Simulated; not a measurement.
# Pb2Pt4O8, a composed functional: a self-consistent calculation at fixed positions

Program: an electronic-structure code (development build), plane waves with its own PAW datasets. The cell is strained, with displaced atoms. It was generated, and needn't be a real material.

## Input

Lengths are in Å, energies in eV and positions fractional. Keys for the starting density, mixing and convergence are left out.

```yaml
crystal:
  lattice:
    - [6.151178, -0.116367, -0.038053]
    - [-2.966626, 5.969496, 0.19825]
    - [-1.799652, -1.399152, 5.081162]
  atoms:
    - { symbol: Pb, position: [0.737187, 0.865108, 0.115911] }
    - { symbol: Pb, position: [0.225439, 0.115784, 0.853884] }
    - { symbol: Pt, position: [0.003452, 0.484226, 0.522236] }
    - { symbol: Pt, position: [0.491331, 0.980955, 0.50084] }
    - { symbol: Pt, position: [0.010478, 0.516855, 0.991211] }
    - { symbol: Pt, position: [0.517513, 0.531195, 0.520951] }
    - { symbol: O, position: [0.588655, 0.284211, 0.325122] }
    - { symbol: O, position: [0.375358, 0.713019, 0.689183] }
    - { symbol: O, position: [0.31604, 0.445054, 0.119954] }
    - { symbol: O, position: [0.656318, 0.501268, 0.875366] }
    - { symbol: O, position: [0.185607, 0.862224, 0.192998] }
    - { symbol: O, position: [0.855735, 0.17692, 0.845446] }
    - { symbol: O, position: [0.139821, 0.278615, 0.484984] }
    - { symbol: O, position: [0.865815, 0.701162, 0.532851] }
kpoints:
  mp_grid: { grid: [4, 3, 4], shift: [0.0, 0.5, 0.5] }
magnetization:
  spin_polarized: false
scf:
  occupations: { method: fermi_dirac }
  lower_state_search: "off"
hamiltonian:
  pseudopotentials: { kind: paw }
  xc:
    exchange: { pbe: { weight: 1.0, kappa: 1.233, mu: 0.2354 } }
    correlation: lyp
basis:
  ecutwfc: 420
```

## Result

- Free energy: -78590.7184 eV per cell, -5613.6227 eV per atom (its zero depends on the PAW datasets)
- Energy extrapolated to zero smearing: -78590.6322 eV per cell
- Valence electrons: 148
- k-points at the start of the run: 24
- Spin: not polarised

Electrons near each atom are the smooth valence density's integral over a sphere (radii in Å: Pb 1.40, Pt 1.40, O 0.95). The spheres may overlap, only waves up to 11 Å⁻¹ are summed, and the values aren't ionic charges.

| Atom | Electrons |
|---|---|
| Pb 1 | 11.83 |
| Pb 2 | 11.89 |
| Pt 3 | 17.48 |
| Pt 4 | 17.18 |
| Pt 5 | 17.19 |
| Pt 6 | 17.47 |
| O 7 | 5.57 |
| O 8 | 5.74 |
| O 9 | 5.67 |
| O 10 | 5.72 |
| O 11 | 5.71 |
| O 12 | 5.64 |
| O 13 | 5.70 |
| O 14 | 5.77 |

Long-wave Fourier components of the smooth valence density, as the integral over the cell of the density times exp(-iG·r), in electrons:

| h k l | d, Å | Re | Im |
|---|---|---|---|
| 0 1 0 | 5.738 | -24.1 | 3.02 |
| 1 -1 0 | 5.356 | -10.2 | 2.84 |
| 0 0 1 | 5.111 | -17.0 | 6.55 |
| 1 0 0 | 5.016 | -0.10 | -2.67 |
| 1 0 -1 | 4.598 | 18.9 | -3.13 |
| 0 1 -1 | 4.381 | 1.79 | 2.93 |
| 1 -1 -1 | 4.119 | 8.38 | -0.70 |
| 0 1 1 | 3.426 | 10.6 | -5.95 |
| 1 -1 1 | 3.384 | 5.95 | -1.25 |
| 1 -2 0 | 3.320 | 0.91 | 0.82 |
| 1 1 -1 | 3.221 | -14.2 | 5.67 |
| 1 1 0 | 3.080 | -22.2 | -7.11 |
| 1 0 1 | 3.032 | 20.7 | 3.29 |
| 2 -1 -1 | 2.985 | -25.5 | -0.42 |

This state isn't known to be the ground state.
